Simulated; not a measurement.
# CuBr4Ge2, PBE: a self-consistent calculation at fixed positions

Program: an electronic-structure code (development build), plane waves with its own PAW datasets. The cell is a slab in vacuum. It was generated, and needn't be a real material.

## Input

Lengths are in Å, energies in eV and positions fractional. Keys for the starting density, mixing and convergence are left out.

```yaml
crystal:
  lattice:
    - [4.738234, 0.0, 0.0]
    - [2.332695, 7.645524, 0.0]
    - [0.0, 0.0, 12.836035]
  atoms:
    - { symbol: Cu, position: [0.955436, 0.059586, 0.107567] }
    - { symbol: Br, position: [0.924949, 0.151777, 0.280125] }
    - { symbol: Br, position: [0.461416, 0.054815, 0.106628] }
    - { symbol: Ge, position: [0.307912, 0.419783, 0.229632] }
    - { symbol: Ge, position: [0.57184, 0.888103, 0.338911] }
    - { symbol: Br, position: [0.248395, 0.513637, 0.011875] }
    - { symbol: Br, position: [0.680965, 0.599915, 0.19485] }
kpoints:
  mp_grid: { grid: [4, 3, 1], shift: [0.0, 0.5, 0.0] }
magnetization:
  spin_polarized: false
scf:
  occupations: { method: methfessel_paxton, width: 0.0361 }
  lower_state_search: "off"
hamiltonian:
  pseudopotentials: { kind: paw }
  xc: pbe
basis:
  ecutwfc: 420
```

## Result

- Free energy: -26346.6834 eV per cell, -3763.8119 eV per atom (its zero depends on the PAW datasets)
- Energy extrapolated to zero smearing: -26346.6831 eV per cell
- Valence electrons: 75
- k-points at the start of the run: 7
- Spin: not polarised

Electrons near each atom are the smooth valence density's integral over a sphere (radii in Å: Cu 1.40, Br 1.40, Ge 1.40). The spheres may overlap, only waves up to 11 Å⁻¹ are summed, and the values aren't ionic charges.

| Atom | Electrons |
|---|---|
| Cu 1 | 18.45 |
| Br 2 | 6.10 |
| Br 3 | 6.12 |
| Ge 4 | 12.30 |
| Ge 5 | 12.23 |
| Br 6 | 5.94 |
| Br 7 | 6.00 |

Long-wave Fourier components of the smooth valence density, as its integral over the cell times exp(-iG·r), in electrons:

| h k l | d, Å | Re | Im |
|---|---|---|---|
| 0 0 1 | 12.836 | 22.2 | -54.0 |
| 0 1 0 | 7.646 | 13.5 | -7.43 |
| 0 1 1 | 6.569 | -3.28 | -18.6 |
| 0 1 -1 | 6.569 | 8.36 | 0.38 |
| 0 0 2 | 6.418 | -16.4 | -17.1 |
| 0 1 2 | 4.916 | -6.69 | -2.53 |
| 0 1 -2 | 4.916 | 18.2 | 7.37 |
| 1 0 0 | 4.532 | -0.56 | -0.57 |
| 1 1 0 | 4.520 | 2.92 | 5.27 |
| 0 0 3 | 4.279 | 0.96 | -4.49 |
| 1 0 1 | 4.274 | 13.6 | -1.70 |
| 1 0 -1 | 4.274 | 10.7 | -7.84 |
| 1 1 1 | 4.263 | 16.0 | 5.55 |
| 1 1 -1 | 4.263 | 11.9 | 5.37 |

This state isn't known to be the ground state.
